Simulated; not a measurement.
# I6B2, PBE: a self-consistent calculation at fixed positions

Program: an electronic-structure code (development build), plane waves with its own PAW datasets. The cell is strained, with displaced atoms. It was generated, and needn't be a real material.

## Input

Lengths are in Å, energies in eV and positions fractional. Keys for the starting density, mixing and convergence are left out.

```yaml
crystal:
  lattice:
    - [7.027346, 0.018056, 0.022404]
    - [-3.498036, 6.249191, -0.021305]
    - [0.023876, -0.012433, 7.60492]
  atoms:
    - { symbol: I, position: [0.033606, 0.369215, 0.246982] }
    - { symbol: I, position: [0.655915, 0.026317, 0.742989] }
    - { symbol: I, position: [0.627857, 0.660321, 0.252099] }
    - { symbol: I, position: [0.972925, 0.633548, 0.748139] }
    - { symbol: I, position: [0.336497, 0.961715, 0.25131] }
    - { symbol: I, position: [0.363516, 0.334468, 0.754915] }
    - { symbol: B, position: [0.325906, 0.666561, 0.256056] }
    - { symbol: B, position: [0.666486, 0.330292, 0.753922] }
kpoints:
  mp_grid: { grid: [3, 3, 3], shift: [0.0, 0.0, 0.0] }
magnetization:
  spin_polarized: false
scf:
  occupations: { method: fermi_dirac }
  lower_state_search: "off"
hamiltonian:
  pseudopotentials: { kind: paw }
  xc: pbe
basis:
  ecutwfc: 420
```

## Result

- Free energy: -45389.5868 eV per cell, -5673.6983 eV per atom (its zero depends on the PAW datasets)
- Energy extrapolated to zero smearing: -45389.5868 eV per cell
- Valence electrons: 108
- k-points at the start of the run: 14
- Spin: not polarised

Electrons near each atom are the smooth valence density's integral over a sphere (radii in Å: I 1.40, B 1.15). The spheres may overlap, only waves up to 11 Å⁻¹ are summed, and the values aren't ionic charges.

| Atom | Electrons |
|---|---|
| I 1 | 15.14 |
| I 2 | 15.12 |
| I 3 | 15.14 |
| I 4 | 15.10 |
| I 5 | 15.17 |
| I 6 | 15.13 |
| B 7 | 2.85 |
| B 8 | 2.71 |

Long-wave Fourier components of the smooth valence density, as its integral over the cell times exp(-iG·r), in electrons:

| h k l | d, Å | Re | Im |
|---|---|---|---|
| 0 0 1 | 7.605 | -0.46 | -0.03 |
| 0 1 0 | 6.258 | -8.76 | 1.01 |
| 1 0 0 | 6.141 | -9.03 | -1.55 |
| 1 -1 0 | 6.114 | -9.45 | 0.74 |
| 0 1 -1 | 4.840 | -13.1 | -1.64 |
| 0 1 1 | 4.824 | 11.4 | -0.04 |
| 1 0 1 | 4.787 | -11.3 | -0.78 |
| 1 -1 1 | 4.782 | 13.1 | -0.12 |
| 1 0 -1 | 4.769 | 11.9 | -0.86 |
| 1 -1 -1 | 4.749 | -11.7 | -0.31 |
| 0 0 2 | 3.802 | -75.3 | -0.31 |
| 1 1 0 | 3.595 | -30.1 | -0.12 |
| 1 -2 0 | 3.579 | -30.3 | 1.06 |
| 2 -1 0 | 3.514 | -28.5 | -0.37 |

This state isn't known to be the ground state.
